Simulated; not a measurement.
# Cl6YbCs2, PBE: a self-consistent calculation at fixed positions

Program: an electronic-structure code (development build), plane waves with its own PAW datasets. The cell is a known structure type with other elements put in, then strained and with its atoms displaced. It was generated, and needn't be a real material.

## Input

Lengths are in Å, energies in eV and positions fractional. Keys for the starting density, mixing and convergence are left out.

```yaml
crystal:
  lattice:
    - [7.541382, 0.002285, 0.007968]
    - [-3.768712, 6.572903, -0.156592]
    - [0.00646, -0.142865, 6.063319]
  atoms:
    - { symbol: Cl, position: [0.166916, 0.813687, 0.269744] }
    - { symbol: Cl, position: [0.152485, 0.329279, 0.255164] }
    - { symbol: Cl, position: [0.656018, 0.831032, 0.252766] }
    - { symbol: Cl, position: [0.827948, 0.187505, 0.740071] }
    - { symbol: Cl, position: [0.361898, 0.188812, 0.750271] }
    - { symbol: Cl, position: [0.839948, 0.662858, 0.73911] }
    - { symbol: Yb, position: [0.983583, 0.988027, 0.002294] }
    - { symbol: Cs, position: [0.665307, 0.344338, 0.231802] }
    - { symbol: Cs, position: [0.33904, 0.669358, 0.736444] }
kpoints:
  mp_grid: { grid: [3, 3, 3], shift: [0.5, 0.5, 0.0] }
magnetization:
  spin_polarized: false
scf:
  occupations: { method: fermi_dirac }
  lower_state_search: "off"
hamiltonian:
  pseudopotentials: { kind: paw }
  xc: pbe
basis:
  ecutwfc: 420
```

## Result

- Free energy: -31628.6163 eV per cell, -3514.2907 eV per atom (its zero depends on the PAW datasets)
- Energy extrapolated to zero smearing: -31628.3582 eV per cell
- Valence electrons: 84
- k-points at the start of the run: 14
- Spin: not polarised

Electrons near each atom are the smooth valence density's integral over a sphere (radii in Å: Cl 1.28, Yb 1.40, Cs 1.40). The spheres may overlap, only waves up to 11 Å⁻¹ are summed, and the values aren't ionic charges.

| Atom | Electrons |
|---|---|
| Cl 1 | 6.11 |
| Cl 2 | 6.15 |
| Cl 3 | 6.16 |
| Cl 4 | 6.11 |
| Cl 5 | 6.10 |
| Cl 6 | 6.17 |
| Yb 7 | 21.82 |
| Cs 8 | 6.68 |
| Cs 9 | 6.68 |

Long-wave Fourier components of the smooth valence density, as its integral over the cell times exp(-iG·r), in electrons:

| h k l | d, Å | Re | Im |
|---|---|---|---|
| 0 1 0 | 6.569 | 18.2 | 1.42 |
| 1 0 0 | 6.542 | 19.7 | 2.99 |
| 1 -1 0 | 6.538 | 18.7 | 0.29 |
| 0 0 1 | 6.058 | 19.5 | -0.28 |
| 0 1 -1 | 4.561 | 18.2 | 0.78 |
| 1 -1 1 | 4.501 | 20.9 | -0.74 |
| 1 0 -1 | 4.493 | 19.0 | 4.18 |
| 1 0 1 | 4.398 | 18.0 | 1.70 |
| 1 -1 -1 | 4.389 | 18.4 | 0.67 |
| 0 1 1 | 4.353 | 20.0 | -0.67 |
| 1 1 0 | 3.788 | 17.7 | 3.51 |
| 1 -2 0 | 3.786 | 18.1 | 0.42 |
| 2 -1 0 | 3.771 | 17.8 | 2.89 |
| 0 2 0 | 3.284 | -0.76 | 3.32 |

This state isn't known to be the ground state.
